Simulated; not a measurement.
# SnGa2, a composed functional: a self-consistent calculation at fixed positions

Program: an electronic-structure code (development build), plane waves with its own PAW datasets. The cell is a known structure type with other elements put in, then strained and with its atoms displaced. It was generated, and needn't be a real material.

## Input

Lengths are in Å, energies in eV and positions fractional. Keys for the starting density, mixing and convergence are left out.

```yaml
crystal:
  lattice:
    - [2.250237, 3.877065, -0.024475]
    - [-2.211979, 3.854977, -0.187781]
    - [0.156327, -0.117309, 4.250147]
  atoms:
    - { symbol: Sn, position: [0.989153, 4.3e-05, 0.017557] }
    - { symbol: Ga, position: [0.34237, 0.309768, 0.498298] }
    - { symbol: Ga, position: [0.686072, 0.680493, 0.499518] }
kpoints:
  mp_grid: { grid: [5, 5, 4], shift: [0.0, 0.0, 0.0] }
magnetization:
  spin_polarized: false
scf:
  occupations: { method: fermi_dirac }
  lower_state_search: "off"
hamiltonian:
  pseudopotentials: { kind: paw }
  xc: { exchange: { slater: 0.84, b88: 0.16 }, correlation: vwn5 }
basis:
  ecutwfc: 420
```

## Result

- Free energy: -13368.0895 eV per cell, -4456.0298 eV per atom (its zero depends on the PAW datasets)
- Energy extrapolated to zero smearing: -13368.0608 eV per cell
- Valence electrons: 40
- k-points at the start of the run: 51
- Spin: not polarised

Electrons near each atom are the smooth valence density's integral over a sphere (radii in Å: Sn 1.40, Ga 1.40). The spheres may overlap, only waves up to 11 Å⁻¹ are summed, and the values aren't ionic charges.

| Atom | Electrons |
|---|---|
| Sn 1 | 12.07 |
| Ga 2 | 11.99 |
| Ga 3 | 11.99 |

Long-wave Fourier components of the smooth valence density, as its integral over the cell times exp(-iG·r), in electrons:

| h k l | d, Å | Re | Im |
|---|---|---|---|
| 0 0 1 | 4.237 | -11.0 | -1.28 |
| 1 0 0 | 3.879 | 0.14 | 1.52 |
| 1 1 0 | 3.861 | -3.01 | 1.41 |
| 0 1 0 | 3.836 | 1.66 | -0.25 |
| 0 1 -1 | 2.982 | 15.2 | 1.06 |
| 1 1 -1 | 2.936 | 19.0 | 0.68 |
| 1 0 1 | 2.914 | 16.2 | -1.02 |
| 1 0 -1 | 2.811 | 15.8 | 0.55 |
| 1 1 1 | 2.778 | 18.4 | -0.89 |
| 0 1 1 | 2.723 | 14.1 | -0.56 |
| 2 1 0 | 2.241 | 20.6 | -1.37 |
| 1 -1 0 | 2.227 | 20.7 | -1.36 |
| 1 2 0 | 2.216 | 20.3 | 0.00 |
| 0 0 2 | 2.118 | 20.1 | -1.02 |

This state isn't known to be the ground state.
